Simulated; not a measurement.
# O6N2In2, a composed functional: a self-consistent calculation at fixed positions

Program: an electronic-structure code (development build), plane waves with its own PAW datasets. The cell is a known structure type with other elements put in, then strained and with its atoms displaced. It was generated, and needn't be a real material.

## Input

Lengths are in Å, energies in eV and positions fractional. Keys for the starting density, mixing and convergence are left out.

```yaml
crystal:
  lattice:
    - [1.520527, 2.73993, 0.012494]
    - [-1.575222, 2.771509, 0.05704]
    - [-0.162019, 0.146015, 11.355542]
  atoms:
    - { symbol: O, position: [0.342239, 0.315997, 0.092079] }
    - { symbol: O, position: [0.659476, 0.697641, 0.581867] }
    - { symbol: O, position: [0.330869, 0.341413, 0.414967] }
    - { symbol: O, position: [0.657484, 0.676402, 0.920194] }
    - { symbol: O, position: [0.961606, 0.014537, 0.252684] }
    - { symbol: O, position: [0.995754, 0.998676, 0.759901] }
    - { symbol: "N", position: [0.316984, 0.325954, 0.241307] }
    - { symbol: "N", position: [0.670972, 0.689369, 0.749977] }
    - { symbol: In, position: [0.026916, 0.981125, 0.995881] }
    - { symbol: In, position: [0.001584, 0.004762, 0.503715] }
kpoints:
  mp_grid: { grid: [7, 7, 2], shift: [0.5, 0.5, 0.5] }
magnetization:
  spin_polarized: false
scf:
  occupations: { method: fermi_dirac }
  lower_state_search: "off"
hamiltonian:
  pseudopotentials: { kind: paw }
  xc:
    exchange: { pbe: { weight: 1.0, kappa: 0.522, mu: 0.1053 } }
    correlation: pbe
basis:
  ecutwfc: 420
```

## Result

- Free energy: -15073.3258 eV per cell, -1507.3326 eV per atom (its zero depends on the PAW datasets)
- Energy extrapolated to zero smearing: -15073.2989 eV per cell
- Valence electrons: 72
- k-points at the start of the run: 49
- Spin: not polarised

Electrons near each atom are the smooth valence density's integral over a sphere (radii in Å: O 0.95, N 1.02, In 1.40). The spheres may overlap, only waves up to 11 Å⁻¹ are summed, and the values aren't ionic charges.

| Atom | Electrons |
|---|---|
| O 1 | 5.70 |
| O 2 | 5.74 |
| O 3 | 5.70 |
| O 4 | 5.79 |
| O 5 | 5.36 |
| O 6 | 5.38 |
| N 7 | 4.33 |
| N 8 | 4.26 |
| In 9 | 12.31 |
| In 10 | 12.35 |

Long-wave Fourier components of the smooth valence density, as its integral over the cell times exp(-iG·r), in electrons:

| h k l | d, Å | Re | Im |
|---|---|---|---|
| 0 0 1 | 11.349 | 0.39 | 0.10 |
| 0 0 2 | 5.675 | 12.9 | 0.24 |
| 0 0 3 | 3.783 | -1.66 | 1.36 |
| 0 0 4 | 2.837 | 19.0 | -0.04 |
| 1 1 0 | 2.755 | 9.55 | 0.40 |
| 0 1 0 | 2.721 | 12.4 | 0.78 |
| 1 1 1 | 2.692 | 12.1 | -0.29 |
| 1 0 0 | 2.676 | 10.3 | -0.34 |
| 0 1 1 | 2.668 | -12.6 | 1.70 |
| 1 1 -1 | 2.662 | -11.4 | -0.87 |
| 0 1 -1 | 2.624 | 12.7 | -0.45 |
| 1 0 -1 | 2.611 | 10.7 | -1.18 |
| 1 0 1 | 2.597 | -11.0 | -0.64 |
| 1 1 2 | 2.503 | 4.77 | -0.14 |

This state isn't known to be the ground state.
